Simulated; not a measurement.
# HSe2Li, r2SCAN: a self-consistent calculation at fixed positions

Program: an electronic-structure code (development build), plane waves with its own PAW datasets. The cell is a known structure type with other elements put in, at an estimated volume. It was generated, and needn't be a real material.

## Input

Lengths are in Å, energies in eV and positions fractional. Keys for the starting density, mixing and convergence are left out.

```yaml
crystal:
  lattice:
    - [1.725187, 2.988109, 0.0]
    - [-1.725187, 2.988109, 0.0]
    - [0.0, 0.0, 6.172468]
  atoms:
    - { symbol: H, position: [0.0, 0.0, 0.0] }
    - { symbol: Se, position: [0.33333, 0.33334, 0.238] }
    - { symbol: Se, position: [0.66667, 0.66666, 0.762] }
    - { symbol: Li, position: [0.0, 0.0, 0.5] }
kpoints:
  mp_grid: { grid: [6, 6, 3], shift: [0.0, 0.0, 0.0] }
magnetization:
  spin_polarized: false
scf:
  occupations: { method: tetrahedron }
  lower_state_search: "off"
hamiltonian:
  pseudopotentials: { kind: paw }
  xc: r2scan
basis:
  ecutwfc: 500
```

## Result

- Free energy: -11175.8299 eV per cell, -2793.9575 eV per atom (its zero depends on the PAW datasets)
- Valence electrons: 36
- k-points at the start of the run: 17
- Spin: not polarised

Electrons near each atom are the smooth valence density's integral over a sphere (radii in Å: H 0.66, Se 1.40, Li 1.40). The spheres may overlap, only waves up to 11 Å⁻¹ are summed, and the values aren't ionic charges.

| Atom | Electrons |
|---|---|
| H 1 | 0.39 |
| Se 2 | 14.74 |
| Se 3 | 14.74 |
| Li 4 | 3.03 |

Long-wave Fourier components of the smooth valence density, as its integral over the cell times exp(-iG·r), in electrons:

| h k l | d, Å | Re | Im |
|---|---|---|---|
| 0 0 1 | 6.173 | 0.48 | 0.00 |
| 0 0 2 | 3.086 | -19.3 | 0.00 |
| 0 1 0 | 2.988 | -8.45 | 0.00 |
| 1 0 0 | 2.988 | -8.45 | 0.00 |
| 1 1 0 | 2.988 | -8.45 | 0.00 |
| 0 1 1 | 2.689 | -19.4 | 0.00 |
| 0 1 -1 | 2.689 | 15.3 | 0.00 |
| 1 0 1 | 2.689 | -19.4 | 0.00 |
| 1 0 -1 | 2.689 | 15.3 | 0.00 |
| 1 1 1 | 2.689 | 15.3 | 0.00 |
| 1 1 -1 | 2.689 | -19.4 | 0.00 |
| 0 1 2 | 2.147 | 7.90 | 0.00 |
| 0 1 -2 | 2.147 | 12.2 | 0.00 |
| 1 0 2 | 2.147 | 7.90 | 0.00 |

This state isn't known to be the ground state.
